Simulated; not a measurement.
# MnH3F3, r2SCAN: a self-consistent calculation at fixed positions

Program: an electronic-structure code (development build), plane waves with its own PAW datasets. The system is an isolated atom, molecule or cluster in a periodic box.

## Input

Lengths are in Å, energies in eV and positions fractional. Keys for the starting density, mixing and convergence are left out.

```yaml
crystal:
  lattice:
    - [13.557114, 0.0, 0.0]
    - [0.0, 13.670441, 0.0]
    - [0.0, 0.0, 13.860585]
  atoms:
    - { symbol: Mn, position: [0.493928781, 0.501489061, 0.498764834], spin: 4.5 }
    - { symbol: H, position: [0.433815501, 0.402305381, 0.525419346] }
    - { symbol: H, position: [0.405668328, 0.529775635, 0.425934147] }
    - { symbol: H, position: [0.549944615, 0.597694619, 0.474061049] }
    - { symbol: F, position: [0.594331672, 0.462342504, 0.587322133] }
    - { symbol: F, position: [0.557925815, 0.431480511, 0.396786409] }
    - { symbol: F, position: [0.426732506, 0.56883991, 0.603213591] }
kpoints:
  mp_grid: { grid: [1, 1, 1], shift: [0.0, 0.0, 0.0] }
magnetization:
  spin_polarized: true
scf:
  occupations: { method: fermi_dirac }
hamiltonian:
  pseudopotentials: { kind: paw }
  xc: r2scan
basis:
  ecutwfc: 500
```

## Result

- Free energy: -6374.9792 eV per cell, -910.7113 eV per atom (its zero depends on the PAW datasets)
- Energy extrapolated to zero smearing: -6374.9357 eV per cell
- Valence electrons: 39
- k-points at the start of the run: 1
- Spin: collinear
- Total spin moment of the cell: about 2.9 μB

Electrons near each atom are the smooth valence density's integral over a sphere (radii in Å: Mn 1.40, H 0.66, F 0.96). The spheres may overlap, only waves up to 11 Å⁻¹ are summed, and the values aren't ionic charges. The spin moments are the program's own, from other spheres that don't overlap.

| Atom | Electrons | Spin moment, μB |
|---|---|---|
| Mn 1 | 15.02 | 2.31 |
| H 2 | 0.55 | -0.35 |
| H 3 | 0.55 | 0.28 |
| H 4 | 0.60 | -0.29 |
| F 5 | 6.59 | 0.17 |
| F 6 | 6.60 | 0.09 |
| F 7 | 6.58 | 0.10 |

Long-wave Fourier components of the smooth valence density, as its integral over the cell times exp(-iG·r), in electrons:

| h k l | d, Å | Re | Im |
|---|---|---|---|
| 0 0 1 | 13.861 | -34.3 | 3.20 |
| 0 1 0 | 13.670 | -36.5 | -1.35 |
| 1 0 0 | 13.557 | -35.6 | 2.22 |
| 0 1 1 | 9.733 | 29.7 | -1.96 |
| 0 1 -1 | 9.733 | 34.6 | 4.17 |
| 1 0 1 | 9.692 | 32.7 | -4.22 |
| 1 0 -1 | 9.692 | 30.2 | 0.62 |
| 1 1 0 | 9.626 | 36.4 | -1.00 |
| 1 -1 0 | 9.626 | 30.3 | -3.35 |
| 1 1 1 | 7.906 | -30.6 | 3.72 |
| 1 1 -1 | 7.906 | -33.2 | -2.12 |
| 1 -1 1 | 7.906 | -30.4 | 4.44 |
| 1 -1 -1 | 7.906 | -23.9 | 0.97 |
| 0 0 2 | 6.930 | 22.3 | -5.19 |

This state isn't known to be the ground state.
